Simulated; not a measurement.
# Co2Na4Br4, r2SCAN: a self-consistent calculation at fixed positions

Program: an electronic-structure code (development build), plane waves with its own PAW datasets. The cell is a stack of two films. It was generated, and needn't be a real material.

## Input

Lengths are in Å, energies in eV and positions fractional. Keys for the starting density, mixing and convergence are left out.

```yaml
crystal:
  lattice:
    - [3.398477, -0.015482, -0.00127]
    - [-1.68583, -2.974492, -0.004981]
    - [-0.009256, 0.047243, 24.563175]
  atoms:
    - { symbol: Co, position: [0.360899, 0.70146, 0.026143], spin: 3.0 }
    - { symbol: Co, position: [0.002127, 0.028186, 0.069127], spin: 3.0 }
    - { symbol: Na, position: [0.455296, 0.021371, 0.263476] }
    - { symbol: Na, position: [0.806644, 0.747904, 0.490617] }
    - { symbol: Na, position: [0.135823, 0.323375, 0.707841] }
    - { symbol: Na, position: [0.441127, 0.049772, 0.932716] }
    - { symbol: Br, position: [0.719307, 0.641528, 0.152275] }
    - { symbol: Br, position: [0.10082, 0.344072, 0.376253] }
    - { symbol: Br, position: [0.464373, 0.998291, 0.598501] }
    - { symbol: Br, position: [0.817201, 0.716333, 0.815814] }
kpoints:
  mp_grid: { grid: [6, 6, 1], shift: [0.0, 0.5, 0.0] }
magnetization:
  spin_polarized: true
scf:
  occupations: { method: fermi_dirac }
hamiltonian:
  pseudopotentials: { kind: paw }
  xc: r2scan
basis:
  ecutwfc: 500
```

## Result

- Free energy: -27392.7294 eV per cell, -2739.2729 eV per atom (its zero depends on the PAW datasets)
- Energy extrapolated to zero smearing: -27392.6730 eV per cell
- Valence electrons: 98
- k-points at the start of the run: 18
- Spin: collinear
- Total spin moment of the cell: about 3.9 μB

Electrons near each atom are the smooth valence density's integral over a sphere (radii in Å: Co 1.39, Na 1.40, Br 1.40). The spheres may overlap, only waves up to 11 Å⁻¹ are summed, and the values aren't ionic charges. The spin moments are the program's own, from other spheres that don't overlap.

| Atom | Electrons | Spin moment, μB |
|---|---|---|
| Co 1 | 16.54 | 1.99 |
| Co 2 | 16.62 | 2.04 |
| Na 3 | 8.14 | 0.01 |
| Na 4 | 8.13 | 0.00 |
| Na 5 | 8.13 | 0.00 |
| Na 6 | 8.26 | -0.01 |
| Br 7 | 6.16 | 0.04 |
| Br 8 | 6.04 | 0.01 |
| Br 9 | 6.08 | 0.00 |
| Br 10 | 6.04 | -0.01 |

Long-wave Fourier components of the smooth valence density, as its integral over the cell times exp(-iG·r), in electrons:

| h k l | d, Å | Re | Im |
|---|---|---|---|
| 0 0 1 | 24.563 | 24.4 | -7.17 |
| 0 0 2 | 12.281 | 20.4 | -14.4 |
| 0 0 3 | 8.188 | 15.1 | -16.8 |
| 0 0 4 | 6.141 | 12.7 | -16.5 |
| 0 0 5 | 4.913 | -5.62 | -17.6 |
| 0 0 6 | 4.094 | -6.25 | -13.3 |
| 0 0 7 | 3.509 | -9.15 | -6.24 |
| 0 0 8 | 3.070 | -6.43 | -5.10 |
| 0 1 0 | 2.982 | 17.3 | 10.2 |
| 1 0 0 | 2.964 | -1.27 | -9.69 |
| 0 1 -1 | 2.962 | 6.31 | 14.6 |
| 0 1 1 | 2.959 | 15.8 | -0.83 |
| 1 0 -1 | 2.944 | -6.16 | -14.5 |
| 1 0 1 | 2.942 | -2.53 | -9.89 |

This state isn't known to be the ground state.
